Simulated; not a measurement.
# Nb2P2S2, PBE with spin-orbit coupling: a self-consistent calculation at fixed positions

Program: an electronic-structure code (development build), plane waves with its own PAW datasets. The cell is strained, with displaced atoms. It was generated, and needn't be a real material.

## Input

Lengths are in Å, energies in eV and positions fractional. Keys for the starting density, mixing and convergence are left out.

```yaml
crystal:
  lattice:
    - [-0.027749, -0.014832, 4.891334]
    - [3.476584, -0.060949, -0.020191]
    - [1.646863, 5.985686, -2.474409]
  atoms:
    - { symbol: Nb, position: [0.600024, 0.870841, 0.246139], spin: 1, spin_axis: [0.24642, 0.89565, -0.37025] }
    - { symbol: Nb, position: [0.371995, 0.123937, 0.753498], spin: 1, spin_axis: [0.24642, 0.89565, -0.37025] }
    - { symbol: P, position: [0.242919, 0.482158, 0.990435] }
    - { symbol: P, position: [0.765056, 0.47568, 0.991758] }
    - { symbol: S, position: [0.190571, 0.790937, 0.418171] }
    - { symbol: S, position: [0.77921, 0.196154, 0.601302] }
kpoints:
  mp_grid: { grid: [4, 5, 3], shift: [0.5, 0.0, 0.5] }
magnetization:
  noncollinear: true
  spin_orbit: true
scf:
  occupations: { method: fermi_dirac }
hamiltonian:
  pseudopotentials: { kind: paw_fr }
  xc: pbe
basis:
  ecutwfc: 420
```

## Result

- Free energy: -12426.7565 eV per cell, -2071.1261 eV per atom (its zero depends on the PAW datasets)
- Energy extrapolated to zero smearing: -12426.7022 eV per cell
- Valence electrons: 48
- k-points at the start of the run: 60
- Spin: spinor wavefunctions, with every site's spin moment under 0.01 μB

Electrons near each atom are the smooth valence density's integral over a sphere (radii in Å: Nb 1.40, P 1.39, S 1.32). The spheres may overlap, only waves up to 11 Å⁻¹ are summed, and the values aren't ionic charges.

| Atom | Electrons |
|---|---|
| Nb 1 | 11.26 |
| Nb 2 | 11.41 |
| P 3 | 4.86 |
| P 4 | 4.70 |
| S 5 | 5.37 |
| S 6 | 5.37 |

Long-wave Fourier components of the smooth valence density, as its integral over the cell times exp(-iG·r), in electrons:

| h k l | d, Å | Re | Im |
|---|---|---|---|
| 0 0 1 | 6.006 | 0.04 | 0.94 |
| 1 0 -1 | 4.540 | -9.95 | -0.75 |
| 1 0 0 | 4.520 | -11.6 | -1.06 |
| 0 1 0 | 3.370 | 8.10 | -0.37 |
| 0 1 1 | 3.307 | 8.37 | -0.64 |
| 1 0 -2 | 3.108 | 5.97 | -0.09 |
| 1 0 1 | 3.088 | 4.76 | 0.61 |
| 0 0 2 | 3.003 | -7.77 | 0.09 |
| 1 -1 -1 | 2.848 | -8.17 | -0.31 |
| 1 1 0 | 2.817 | -7.93 | -0.64 |
| 0 1 -1 | 2.671 | -13.8 | -0.67 |
| 1 -1 0 | 2.599 | -4.16 | -0.23 |
| 1 1 -1 | 2.583 | -2.59 | -0.53 |
| 0 1 2 | 2.580 | -12.4 | -0.44 |

This state isn't known to be the ground state.
